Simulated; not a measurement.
# CoO3Ca2, PBE +U: a self-consistent calculation at fixed positions

Program: an electronic-structure code (development build), plane waves with its own PAW datasets. The cell is strained, with displaced atoms. It was generated, and needn't be a real material.

## Input

Lengths are in Å, energies in eV and positions fractional. Keys for the starting density, mixing and convergence are left out.

```yaml
crystal:
  lattice:
    - [2.309417, 2.26733, -0.025712]
    - [2.382863, -2.345218, -0.008887]
    - [1.567221, 0.014883, -10.49556]
  atoms:
    - { symbol: Co, position: [0.680951, 0.717381, 0.497551] }
    - { symbol: O, position: [0.161176, 0.171322, 0.503945] }
    - { symbol: O, position: [0.885995, 0.844198, 0.327607] }
    - { symbol: Ca, position: [0.344366, 0.218688, 0.267997] }
    - { symbol: Ca, position: [0.193356, 0.230117, 0.707832] }
    - { symbol: O, position: [0.695818, 0.646071, 0.660942] }
kpoints:
  mp_grid: { grid: [6, 5, 2], shift: [0.0, 0.0, 0.0] }
magnetization:
  spin_polarized: true
scf:
  occupations: { method: fermi_dirac, width: 0.016 }
hamiltonian:
  pseudopotentials: { kind: paw }
  xc: pbe
  hubbard:
    projectors: all-electron-ortho-atomic
    sites: [{ species: Co, l: d, u_eff: 2.01 }]
basis:
  ecutwfc: 420
```

## Result

- Free energy: -10463.3976 eV per cell, -1743.8996 eV per atom (its zero depends on the PAW datasets)
- Energy extrapolated to zero smearing: -10463.3968 eV per cell
- Valence electrons: 55
- k-points at the start of the run: 32
- Spin: collinear
- Total spin moment of the cell: about 2.5 μB

Electrons near each atom are the smooth valence density's integral over a sphere (radii in Å: Co 1.39, O 0.95, Ca 1.40). The spheres may overlap, only waves up to 11 Å⁻¹ are summed, and the values aren't ionic charges. The spin moments are the program's own, from other spheres that don't overlap.

| Atom | Electrons | Spin moment, μB |
|---|---|---|
| Co 1 | 17.12 | 1.98 |
| O 2 | 5.58 | 0.08 |
| O 3 | 5.75 | 0.02 |
| Ca 4 | 8.85 | 0.00 |
| Ca 5 | 8.82 | 0.01 |
| O 6 | 5.80 | 0.04 |

Eigenvalues of the Hubbard occupation matrices (spin up; spin down):

- Co 1 3d: 0.81 0.99 0.99 0.99 0.99; 0.13 0.15 0.27 0.98 0.99

Long-wave Fourier components of the smooth valence density, as its integral over the cell times exp(-iG·r), in electrons:

| h k l | d, Å | Re | Im |
|---|---|---|---|
| 0 0 1 | 10.483 | -31.9 | -0.59 |
| 0 0 2 | 5.242 | 0.60 | -2.44 |
| 0 0 3 | 3.494 | -1.37 | 2.42 |
| 0 1 0 | 3.324 | 1.35 | 4.26 |
| 0 1 1 | 3.270 | 0.82 | -15.2 |
| 1 0 0 | 3.215 | -2.15 | 4.73 |
| 1 0 1 | 3.176 | 1.63 | -8.49 |
| 0 1 -1 | 3.076 | -0.15 | -4.72 |
| 1 0 -1 | 2.981 | 2.15 | -9.92 |
| 0 1 2 | 2.952 | -4.28 | 18.8 |
| 1 0 2 | 2.890 | -3.46 | 14.8 |
| 0 1 -2 | 2.682 | -0.29 | 9.76 |
| 0 0 4 | 2.621 | 18.8 | 1.96 |
| 1 0 -2 | 2.612 | -1.96 | 9.88 |

This state isn't known to be the ground state.
